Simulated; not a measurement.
# Te4Be4Mn2, a composed functional: a self-consistent calculation at fixed positions

Program: an electronic-structure code (development build), plane waves with its own PAW datasets. The cell is a known structure type with other elements put in, at an estimated volume. It was generated, and needn't be a real material.

## Input

Lengths are in Å, energies in eV and positions fractional. Keys for the starting density, mixing and convergence are left out.

```yaml
crystal:
  lattice:
    - [0.0, 0.0, 5.818081]
    - [6.330221, 0.0, 0.0]
    - [3.165111, 5.97003, -2.909041]
  atoms:
    - { symbol: Te, position: [0.8911, 0.31, 0.7822] }
    - { symbol: Te, position: [0.1089, 0.69, 0.2178] }
    - { symbol: Te, position: [0.6089, 0.0922, 0.2178] }
    - { symbol: Te, position: [0.3911, 0.9078, 0.7822] }
    - { symbol: Be, position: [0.1445, 0.1835, 0.289] }
    - { symbol: Be, position: [0.8555, 0.8165, 0.711] }
    - { symbol: Be, position: [0.3555, 0.4725, 0.711] }
    - { symbol: Be, position: [0.6445, 0.5275, 0.289] }
    - { symbol: Mn, position: [0.25, 0.0, 0.0] }
    - { symbol: Mn, position: [0.75, 0.0, 0.0] }
kpoints:
  mp_grid: { grid: [2, 2, 2], shift: [0, 0, 0] }
magnetization:
  spin_polarized: false
scf:
  occupations: { method: fermi_dirac }
hamiltonian:
  pseudopotentials: { kind: paw }
  xc: { exchange: pbe, correlation: pbe, exx: { coeff: 0.243 } }
basis:
  ecutwfc: 420
```

## Result

The hybrid ran on the mesh above. Its free energy and density were then corrected to a 4×3×3 mesh, by adding the change that a PBE run showed between the two meshes.

- Free energy: -36089.4643 eV per cell, -3608.9464 eV per atom (its zero depends on the PAW datasets)
- Valence electrons: 102
- k-points at the start of the run: 5
- Spin: not polarised

Electrons near each atom are the smooth valence density's integral over a sphere (radii in Å: Te 1.40, Be 1.31, Mn 1.40). The spheres may overlap, only waves up to 11 Å⁻¹ are summed, and the values aren't ionic charges.

| Atom | Electrons |
|---|---|
| Te 1 | 14.28 |
| Te 2 | 14.28 |
| Te 3 | 14.28 |
| Te 4 | 14.28 |
| Be 5 | 1.12 |
| Be 6 | 1.12 |
| Be 7 | 1.12 |
| Be 8 | 1.12 |
| Mn 9 | 15.40 |
| Mn 10 | 15.40 |

Long-wave Fourier components of the smooth valence density, as its integral over the cell times exp(-iG·r), in electrons:

| h k l | d, Å | Re | Im |
|---|---|---|---|
| 0 0 1 | 5.970 | 36.8 | 0.00 |
| 0 1 0 | 5.593 | 37.8 | 0.00 |
| 0 1 1 | 5.593 | 37.8 | 0.00 |
| 1 1 -1 | 3.480 | -37.2 | 0.00 |
| 1 -1 0 | 3.480 | -37.2 | 0.00 |
| 1 1 1 | 3.480 | 37.2 | 0.00 |
| 1 -1 -2 | 3.480 | 37.2 | 0.00 |
| 0 1 -1 | 3.369 | 17.5 | 0.00 |
| 0 1 2 | 3.369 | 17.5 | 0.00 |
| 0 2 1 | 3.165 | -11.3 | 0.00 |
| 0 0 2 | 2.985 | -14.4 | 0.00 |
| 2 0 -1 | 2.909 | 17.2 | 0.00 |
| 0 2 0 | 2.796 | 14.4 | 0.00 |
| 0 2 2 | 2.796 | 14.4 | 0.00 |

This state isn't known to be the ground state.
